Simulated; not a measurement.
# Mn4Y2, HSE06: a self-consistent calculation at fixed positions

Program: an electronic-structure code (development build), plane waves with its own PAW datasets. The cell is strained, with displaced atoms. It was generated, and needn't be a real material.

## Input

Lengths are in Å, energies in eV and positions fractional. Keys for the starting density, mixing and convergence are left out.

```yaml
crystal:
  lattice:
    - [-0.02207, 3.819388, 3.846013]
    - [3.819365, 0.008857, 3.815086]
    - [3.825766, 3.794862, 0.002456]
  atoms:
    - { symbol: Mn, position: [0.664695, 0.637592, 0.606701], spin: 4.5 }
    - { symbol: Mn, position: [0.113642, 0.613183, 0.671407], spin: 4.5 }
    - { symbol: Mn, position: [0.627909, 0.640093, 0.139948], spin: 4.5 }
    - { symbol: Mn, position: [0.619859, 0.10723, 0.675519], spin: 4.5 }
    - { symbol: "Y", position: [0.03279, 0.931945, 0.973134] }
    - { symbol: "Y", position: [0.27519, 0.246536, 0.202418] }
kpoints:
  mp_grid: { grid: [4, 4, 4], shift: [0, 0, 0] }
magnetization:
  spin_polarized: true
scf:
  occupations: { method: fermi_dirac }
hamiltonian:
  pseudopotentials: { kind: paw }
  xc: hse06
basis:
  ecutwfc: 420
```

## Result

- Free energy: -23292.4287 eV per cell, -3882.0715 eV per atom (its zero depends on the PAW datasets)
- Energy extrapolated to zero smearing: -23292.3633 eV per cell
- Valence electrons: 82
- k-points at the start of the run: 36
- Spin: collinear
- Total spin moment of the cell: about -0.2 μB

Electrons near each atom are the smooth valence density's integral over a sphere (radii in Å: Mn 1.40, Y 1.40). The spheres may overlap, only waves up to 11 Å⁻¹ are summed, and the values aren't ionic charges. The spin moments are the program's own, from other spheres that don't overlap.

| Atom | Electrons | Spin moment, μB |
|---|---|---|
| Mn 1 | 14.31 | -3.99 |
| Mn 2 | 14.41 | 3.88 |
| Mn 3 | 14.37 | 3.91 |
| Mn 4 | 14.37 | -3.88 |
| Y 5 | 9.09 | -0.03 |
| Y 6 | 9.04 | -0.01 |

Long-wave Fourier components of the smooth valence density, as its integral over the cell times exp(-iG·r), in electrons:

| h k l | d, Å | Re | Im |
|---|---|---|---|
| 1 0 0 | 4.443 | -8.46 | 11.1 |
| 1 1 1 | 4.409 | -14.4 | -4.32 |
| 0 0 1 | 4.405 | -3.66 | 14.3 |
| 0 1 0 | 4.395 | -8.71 | 15.0 |
| 0 1 1 | 3.833 | 1.67 | 1.48 |
| 1 1 0 | 3.829 | -8.69 | 2.91 |
| 1 0 1 | 3.803 | -0.89 | -0.96 |
| 1 0 -1 | 2.719 | 7.88 | -7.93 |
| 2 1 1 | 2.710 | 9.78 | 2.35 |
| 1 -1 0 | 2.705 | 8.05 | -3.69 |
| 1 2 1 | 2.699 | 7.63 | 3.84 |
| 1 1 2 | 2.694 | 6.35 | -0.33 |
| 0 1 -1 | 2.687 | 8.81 | -2.43 |
| 2 1 0 | 2.319 | 19.6 | 10.8 |

This state isn't known to be the ground state.
